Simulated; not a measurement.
# Ho4Zn8, r2SCAN: a self-consistent calculation at fixed positions

Program: an electronic-structure code (development build), plane waves with its own PAW datasets. The cell is a known structure type with other elements put in, at an estimated volume. It was generated, and needn't be a real material.

## Input

Lengths are in Å, energies in eV and positions fractional. Keys for the starting density, mixing and convergence are left out.

```yaml
crystal:
  lattice:
    - [2.762015, 4.783949, 0.0]
    - [-2.762015, 4.783949, 0.0]
    - [0.0, 0.0, 9.095878]
  atoms:
    - { symbol: Ho, position: [0.33333, 0.33334, 0.06681] }
    - { symbol: Ho, position: [0.66667, 0.66666, 0.56681] }
    - { symbol: Ho, position: [0.33333, 0.33334, 0.43319] }
    - { symbol: Ho, position: [0.66667, 0.66666, 0.93319] }
    - { symbol: Zn, position: [0.0, 0.0, 0.0] }
    - { symbol: Zn, position: [0.0, 0.0, 0.5] }
    - { symbol: Zn, position: [0.33977, 0.83011, 0.25] }
    - { symbol: Zn, position: [0.16988, 0.16989, 0.75] }
    - { symbol: Zn, position: [0.83012, 0.33976, 0.25] }
    - { symbol: Zn, position: [0.66023, 0.16989, 0.75] }
    - { symbol: Zn, position: [0.83012, 0.83011, 0.25] }
    - { symbol: Zn, position: [0.16988, 0.66024, 0.75] }
kpoints:
  mp_grid: { grid: [4, 4, 2], shift: [0.0, 0.0, 0.5] }
magnetization:
  spin_polarized: false
scf:
  occupations: { method: cold, width: 0.0929 }
hamiltonian:
  pseudopotentials: { kind: paw }
  xc: r2scan
basis:
  ecutwfc: 500
```

## Result

- Free energy: -71920.7206 eV per cell, -5993.3934 eV per atom (its zero depends on the PAW datasets)
- Energy extrapolated to zero smearing: -71920.6976 eV per cell
- Valence electrons: 180
- k-points at the start of the run: 16 (the crystal's symmetry wasn't imposed)
- Spin: not polarised

Electrons near each atom are the smooth valence density's integral over a sphere (radii in Å: Ho 1.40, Zn 1.40). The spheres may overlap, only waves up to 11 Å⁻¹ are summed, and the values aren't ionic charges.

| Atom | Electrons |
|---|---|
| Ho 1 | 18.91 |
| Ho 2 | 18.91 |
| Ho 3 | 18.91 |
| Ho 4 | 18.91 |
| Zn 5 | 11.20 |
| Zn 6 | 11.20 |
| Zn 7 | 11.25 |
| Zn 8 | 11.25 |
| Zn 9 | 11.25 |
| Zn 10 | 11.25 |
| Zn 11 | 11.25 |
| Zn 12 | 11.25 |

Long-wave Fourier components of the smooth valence density, as the integral over the cell of the density times exp(-iG·r), in electrons:

| h k l | d, Å | Re | Im |
|---|---|---|---|
| 0 1 0 | 4.784 | -4.87 | 0.00 |
| 1 0 0 | 4.784 | -4.87 | 0.00 |
| 1 1 0 | 4.784 | -4.87 | 0.00 |
| 0 0 2 | 4.548 | 4.42 | 0.00 |
| 0 1 1 | 4.234 | -5.15 | 0.00 |
| 0 1 -1 | 4.234 | 5.15 | 0.00 |
| 1 0 1 | 4.234 | -5.15 | 0.00 |
| 1 0 -1 | 4.234 | 5.15 | 0.00 |
| 1 1 1 | 4.234 | 5.15 | 0.00 |
| 1 1 -1 | 4.234 | -5.15 | 0.00 |
| 0 1 2 | 3.296 | -8.93 | 0.00 |
| 0 1 -2 | 3.296 | -8.93 | 0.00 |
| 1 0 2 | 3.296 | -8.93 | 0.00 |
| 1 0 -2 | 3.296 | -8.93 | 0.00 |

This state isn't known to be the ground state. Spin polarisation was switched off, and a magnetic state may lie much lower.
